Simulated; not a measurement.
# WFCl4, a composed functional: a self-consistent calculation at fixed positions

Program: an electronic-structure code (development build), plane waves with its own PAW datasets. The cell is a known structure type with other elements put in, at an estimated volume. It was generated, and needn't be a real material.

## Input

Lengths are in Å, energies in eV and positions fractional. Keys for the starting density, mixing and convergence are left out.

```yaml
crystal:
  lattice:
    - [0.0, 0.0, 4.078892]
    - [4.329037, -4.329037, 2.039446]
    - [4.329037, 4.329037, -2.039446]
  atoms:
    - { symbol: W, position: [0.0, 0.0, 0.0] }
    - { symbol: F, position: [0.545, 0.0, 0.0] }
    - { symbol: Cl, position: [0.3373, 0.8085, 0.3253] }
    - { symbol: Cl, position: [0.1458, 0.6747, 0.8085] }
    - { symbol: Cl, position: [0.8205, 0.1915, 0.6747] }
    - { symbol: Cl, position: [0.012, 0.3253, 0.1915] }
kpoints:
  mp_grid: { grid: [3, 2, 2], shift: [0, 0, 0] }
magnetization:
  spin_polarized: false
scf:
  occupations: { method: fermi_dirac, width: 0.0135 }
hamiltonian:
  pseudopotentials: { kind: paw }
  xc:
    exchange: pbe
    correlation: pbe
    exx: [{ coeff: 0.399, omega: 1.174 }, { coeff: 0.136 }]
basis:
  ecutwfc: 420
```

## Result

The hybrid ran on the mesh above. Its free energy and density were then corrected to a 5×3×3 mesh, by adding the change that a PBE run showed between the two meshes.

- Free energy: -15516.8668 eV per cell, -2586.1445 eV per atom (its zero depends on the PAW datasets)
- Valence electrons: 49
- k-points at the start of the run: 8
- Spin: not polarised

Electrons near each atom are the smooth valence density's integral over a sphere (radii in Å: W 1.40, F 0.96, Cl 1.28). The spheres may overlap, only waves up to 11 Å⁻¹ are summed, and the values aren't ionic charges.

| Atom | Electrons |
|---|---|
| W 1 | 12.49 |
| F 2 | 6.82 |
| Cl 3 | 6.22 |
| Cl 4 | 6.22 |
| Cl 5 | 6.22 |
| Cl 6 | 6.22 |

Long-wave Fourier components of the smooth valence density, as its integral over the cell times exp(-iG·r), in electrons:

| h k l | d, Å | Re | Im |
|---|---|---|---|
| 0 0 1 | 6.122 | 16.8 | 0.00 |
| 0 1 0 | 6.122 | 16.8 | 0.00 |
| 0 1 1 | 4.329 | 12.4 | 0.00 |
| 0 1 -1 | 4.329 | 12.4 | 0.00 |
| 1 0 0 | 3.690 | 9.72 | -2.01 |
| 1 0 -1 | 3.690 | 9.72 | -2.01 |
| 1 1 0 | 3.690 | 9.71 | -2.01 |
| 1 1 -1 | 3.690 | 9.72 | -2.01 |
| 0 0 2 | 3.061 | 3.12 | 0.00 |
| 0 2 0 | 3.061 | 3.06 | 0.00 |
| 1 0 1 | 2.808 | 0.65 | 1.99 |
| 1 0 -2 | 2.808 | -7.87 | 6.55 |
| 1 1 1 | 2.808 | -7.87 | 6.55 |
| 1 1 -2 | 2.808 | 0.65 | 1.99 |

This state isn't known to be the ground state.
